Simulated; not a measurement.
# HfLi2F6, PBE: a self-consistent calculation at fixed positions

Program: an electronic-structure code (development build), plane waves with its own PAW datasets. The cell is disordered. It was generated, and needn't be a real material.

## Input

Lengths are in Å, energies in eV and positions fractional. Keys for the starting density, mixing and convergence are left out.

```yaml
crystal:
  lattice:
    - [5.046047, -0.423898, -0.116513]
    - [-0.842842, 4.594269, -0.034796]
    - [0.371001, -0.294812, 4.553023]
  atoms:
    - { symbol: Hf, position: [0.270922, 0.498702, 0.37426] }
    - { symbol: Li, position: [0.911673, 0.214471, 0.865428] }
    - { symbol: Li, position: [0.832761, 0.714616, 0.114868] }
    - { symbol: F, position: [0.607631, 0.229043, 0.545705] }
    - { symbol: F, position: [0.723983, 0.609394, 0.632302] }
    - { symbol: F, position: [0.016917, 0.891246, 0.534025] }
    - { symbol: F, position: [0.301773, 0.812499, 0.883604] }
    - { symbol: F, position: [0.461009, 0.189025, 0.906006] }
    - { symbol: F, position: [0.558309, 0.016827, 0.184573] }
kpoints:
  mp_grid: { grid: [4, 4, 4], shift: [0.0, 0.0, 0.5] }
magnetization:
  spin_polarized: false
scf:
  occupations: { method: fermi_dirac }
  lower_state_search: "off"
hamiltonian:
  pseudopotentials: { kind: paw }
  xc: pbe
basis:
  ecutwfc: 420
```

## Result

- Free energy: -20969.6979 eV per cell, -2329.9664 eV per atom (its zero depends on the PAW datasets)
- Energy extrapolated to zero smearing: -20969.5912 eV per cell
- Valence electrons: 74
- k-points at the start of the run: 32
- Spin: not polarised

Electrons near each atom are the smooth valence density's integral over a sphere (radii in Å: Hf 1.40, Li 1.40, F 0.96). The spheres may overlap, only waves up to 11 Å⁻¹ are summed, and the values aren't ionic charges.

| Atom | Electrons |
|---|---|
| Hf 1 | 23.34 |
| Li 2 | 2.67 |
| Li 3 | 2.62 |
| F 4 | 6.65 |
| F 5 | 6.69 |
| F 6 | 6.66 |
| F 7 | 6.64 |
| F 8 | 6.67 |
| F 9 | 6.66 |

Long-wave Fourier components of the smooth valence density, as its integral over the cell times exp(-iG·r), in electrons:

| h k l | d, Å | Re | Im |
|---|---|---|---|
| 1 0 0 | 4.884 | -13.6 | -13.8 |
| 0 0 1 | 4.557 | -15.7 | -4.97 |
| 0 1 0 | 4.497 | -9.08 | 0.98 |
| 1 -1 0 | 3.838 | -4.67 | 2.89 |
| 1 0 1 | 3.405 | -16.7 | 5.76 |
| 0 1 -1 | 3.321 | 16.8 | -9.88 |
| 1 0 -1 | 3.263 | 5.89 | 1.46 |
| 0 1 1 | 3.092 | 15.0 | 7.50 |
| 1 -1 1 | 3.082 | 8.68 | -5.71 |
| 1 1 0 | 2.950 | 2.42 | 22.2 |
| 1 -1 -1 | 2.808 | -28.5 | -6.33 |
| 1 1 -1 | 2.501 | -23.1 | -18.1 |
| 1 1 1 | 2.453 | 7.26 | -7.46 |
| 2 0 0 | 2.442 | -9.36 | 1.36 |

This state isn't known to be the ground state.
